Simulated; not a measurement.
# La, a composed functional: a self-consistent calculation at fixed positions

Program: an electronic-structure code (development build), plane waves with its own PAW datasets. The cell is a known structure type with other elements put in, at an estimated volume. It was generated, and needn't be a real material.

## Input

Lengths are in Å, energies in eV and positions fractional. Keys for the starting density, mixing and convergence are left out.

```yaml
crystal:
  lattice:
    - [-2.095213, 2.095213, 2.095213]
    - [2.095213, -2.095213, 2.095213]
    - [2.095213, 2.095213, -2.095213]
  atoms:
    - { symbol: La, position: [0.0, 0.0, 0.0] }
kpoints:
  mp_grid: { grid: [4, 4, 4], shift: [0, 0, 0] }
magnetization:
  spin_polarized: false
scf:
  occupations: { method: fermi_dirac }
hamiltonian:
  pseudopotentials: { kind: paw }
  xc:
    exchange: pbe
    correlation: pbe
    exx: { coeff: 0.246, omega: 0.282 }
basis:
  ecutwfc: 420
```

## Result

The hybrid ran on the mesh above. Its free energy and density were then corrected to a 6×6×6 mesh, by adding the change that a PBE run showed between the two meshes.

- Free energy: -6254.3383 eV per cell, -6254.3383 eV per atom (its zero depends on the PAW datasets)
- Valence electrons: 11
- k-points at the start of the run: 8
- Spin: not polarised

Electrons near each atom are the smooth valence density's integral over a sphere (radii in Å: La 1.40). The spheres may overlap, only waves up to 11 Å⁻¹ are summed, and the values aren't ionic charges.

| Atom | Electrons |
|---|---|
| La 1 | 8.22 |

Long-wave Fourier components of the smooth valence density, as its integral over the cell times exp(-iG·r), in electrons:

| h k l | d, Å | Re | Im |
|---|---|---|---|
| 0 0 1 | 2.963 | 3.82 | 0.00 |
| 0 1 0 | 2.963 | 3.82 | 0.00 |
| 0 1 -1 | 2.963 | 3.82 | 0.00 |
| 1 0 0 | 2.963 | 3.82 | 0.00 |
| 1 0 -1 | 2.963 | 3.82 | 0.00 |
| 1 -1 0 | 2.963 | 3.82 | 0.00 |
| 1 1 -1 | 2.095 | 1.74 | 0.00 |
| 1 -1 1 | 2.095 | 1.74 | 0.00 |
| 1 -1 -1 | 2.095 | 1.74 | 0.00 |
| 0 1 1 | 1.711 | 0.60 | 0.00 |
| 0 1 -2 | 1.711 | 0.60 | 0.00 |
| 0 2 -1 | 1.711 | 0.60 | 0.00 |
| 1 0 1 | 1.711 | 0.60 | 0.00 |
| 1 0 -2 | 1.711 | 0.60 | 0.00 |

This state isn't known to be the ground state.
